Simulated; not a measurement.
# CsBAg5S2, r2SCAN: a self-consistent calculation at fixed positions

Program: an electronic-structure code (development build), plane waves with its own PAW datasets. The cell is a known structure type with other elements put in, at an estimated volume. It was generated, and needn't be a real material.

## Input

Lengths are in Å, energies in eV and positions fractional. Keys for the starting density, mixing and convergence are left out.

```yaml
crystal:
  lattice:
    - [4.132567, 0.0, 0.0]
    - [0.0, 4.132567, 0.0]
    - [0.0, 0.0, 10.829411]
  atoms:
    - { symbol: Cs, position: [0.5, 0.5, 0.5] }
    - { symbol: B, position: [0.5, 0.5, 0.0] }
    - { symbol: Ag, position: [0.0, 0.0, 0.0] }
    - { symbol: Ag, position: [0.0, 0.5, 0.1962] }
    - { symbol: Ag, position: [0.5, 0.0, 0.1962] }
    - { symbol: Ag, position: [0.0, 0.5, 0.8038] }
    - { symbol: Ag, position: [0.5, 0.0, 0.8038] }
    - { symbol: S, position: [0.0, 0.0, 0.32073] }
    - { symbol: S, position: [0.0, 0.0, 0.67927] }
kpoints:
  mp_grid: { grid: [4, 4, 2], shift: [0.5, 0.5, 0.0] }
magnetization:
  spin_polarized: false
scf:
  occupations: { method: cold, width: 0.0487 }
  lower_state_search: "off"
hamiltonian:
  pseudopotentials: { kind: paw }
  xc: r2scan
basis:
  ecutwfc: 500
```

## Result

- Free energy: -45672.5936 eV per cell, -5074.7326 eV per atom (its zero depends on the PAW datasets)
- Energy extrapolated to zero smearing: -45672.5915 eV per cell
- Valence electrons: 119
- k-points at the start of the run: 6
- Spin: not polarised

Electrons near each atom are the smooth valence density's integral over a sphere (radii in Å: Cs 1.40, B 1.15, Ag 1.40, S 1.32). The spheres may overlap, only waves up to 11 Å⁻¹ are summed, and the values aren't ionic charges.

| Atom | Electrons |
|---|---|
| Cs 1 | 6.71 |
| B 2 | 2.01 |
| Ag 3 | 17.95 |
| Ag 4 | 18.13 |
| Ag 5 | 18.13 |
| Ag 6 | 18.13 |
| Ag 7 | 18.13 |
| S 8 | 5.45 |
| S 9 | 5.45 |

Long-wave Fourier components of the smooth valence density, as its integral over the cell times exp(-iG·r), in electrons:

| h k l | d, Å | Re | Im |
|---|---|---|---|
| 0 0 1 | 10.829 | 32.5 | 0.00 |
| 0 0 2 | 5.415 | -32.5 | 0.00 |
| 0 1 0 | 4.133 | 16.3 | 0.00 |
| 1 0 0 | 4.133 | 16.3 | 0.00 |
| 0 1 1 | 3.861 | 14.1 | 0.00 |
| 0 1 -1 | 3.861 | 14.1 | 0.00 |
| 1 0 1 | 3.861 | 14.1 | 0.00 |
| 1 0 -1 | 3.861 | 14.1 | 0.00 |
| 0 0 3 | 3.610 | -29.7 | 0.00 |
| 0 1 2 | 3.285 | 4.72 | 0.00 |
| 0 1 -2 | 3.285 | 4.72 | 0.00 |
| 1 0 2 | 3.285 | 4.72 | 0.00 |
| 1 0 -2 | 3.285 | 4.72 | 0.00 |
| 1 1 0 | 2.922 | -28.2 | 0.00 |

This state isn't known to be the ground state.
